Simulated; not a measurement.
# Ta2Cu2H4, PBE +U with spin-orbit coupling: a self-consistent calculation at fixed positions

Program: an electronic-structure code (development build), plane waves with its own PAW datasets. The cell is a known structure type with other elements put in, at an estimated volume. It was generated, and needn't be a real material.

## Input

Lengths are in Å, energies in eV and positions fractional. Keys for the starting density, mixing and convergence are left out.

```yaml
crystal:
  lattice:
    - [1.567951, 2.715774, 0.0]
    - [4.703851, -2.715774, 0.0]
    - [0.0, -1.810513, 5.812486]
  atoms:
    - { symbol: Ta, position: [0.25, 0.25, 0.5] }
    - { symbol: Ta, position: [0.75, 0.75, 0.5] }
    - { symbol: Cu, position: [0.0, 0.0, 0.0], spin: 1, spin_axis: [0.0, -0.29739, 0.95475] }
    - { symbol: Cu, position: [0.5, 0.5, 0.0], spin: 1, spin_axis: [0.0, -0.29739, 0.95475] }
    - { symbol: H, position: [0.1785, 0.9405, 0.357] }
    - { symbol: H, position: [0.6785, 0.4405, 0.357] }
    - { symbol: H, position: [0.3215, 0.5595, 0.643] }
    - { symbol: H, position: [0.8215, 0.0595, 0.643] }
kpoints:
  mp_grid: { grid: [6, 4, 3], shift: [0.5, 0.0, 0.5] }
magnetization:
  noncollinear: true
  spin_orbit: true
scf:
  occupations: { method: fermi_dirac }
hamiltonian:
  pseudopotentials: { kind: paw_fr }
  xc: pbe
  hubbard:
    projectors: all-electron-ortho-atomic
    sites: [{ species: Cu, l: d, u_eff: 3.47 }]
basis:
  ecutwfc: 420
```

## Result

- Free energy: -33221.2210 eV per cell, -4152.6526 eV per atom (its zero depends on the PAW datasets)
- Energy extrapolated to zero smearing: -33221.1733 eV per cell
- Valence electrons: 68
- k-points at the start of the run: 36
- Spin: spinor wavefunctions, with every site's spin moment under 0.01 μB

Electrons near each atom are the smooth valence density's integral over a sphere (radii in Å: Ta 1.40, Cu 1.40, H 0.66). The spheres may overlap, only waves up to 11 Å⁻¹ are summed, and the values aren't ionic charges.

| Atom | Electrons |
|---|---|
| Ta 1 | 11.08 |
| Ta 2 | 11.08 |
| Cu 3 | 18.07 |
| Cu 4 | 18.07 |
| H 5 | 0.70 |
| H 6 | 0.70 |
| H 7 | 0.70 |
| H 8 | 0.70 |

Eigenvalues of the Hubbard occupation matrices (spin and orbital together):

- Cu 3 3d: 0.98 0.98 0.98 0.98 0.98 0.98 0.99 0.99 1.00 1.00
- Cu 4 3d: 0.98 0.98 0.98 0.98 0.98 0.98 0.99 0.99 1.00 1.00

Long-wave Fourier components of the smooth valence density, as its integral over the cell times exp(-iG·r), in electrons:

| h k l | d, Å | Re | Im |
|---|---|---|---|
| 0 0 1 | 5.812 | 11.8 | 0.00 |
| 0 0 2 | 2.906 | 40.9 | 0.00 |
| 1 -1 -1 | 2.683 | 18.2 | 0.00 |
| 1 1 0 | 2.683 | 18.2 | 0.00 |
| 0 2 0 | 2.683 | 18.2 | 0.00 |
| 1 -1 0 | 2.593 | 37.8 | 0.00 |
| 1 1 -1 | 2.593 | 37.8 | 0.00 |
| 0 2 1 | 2.593 | 37.8 | 0.00 |
| 1 -1 -2 | 2.305 | 32.2 | 0.00 |
| 1 1 1 | 2.305 | 32.2 | 0.00 |
| 0 2 -1 | 2.305 | 32.2 | 0.00 |
| 1 -1 1 | 2.143 | 14.6 | 0.00 |
| 1 1 -2 | 2.143 | 14.6 | 0.00 |
| 0 2 2 | 2.143 | 14.7 | 0.00 |

This state isn't known to be the ground state.
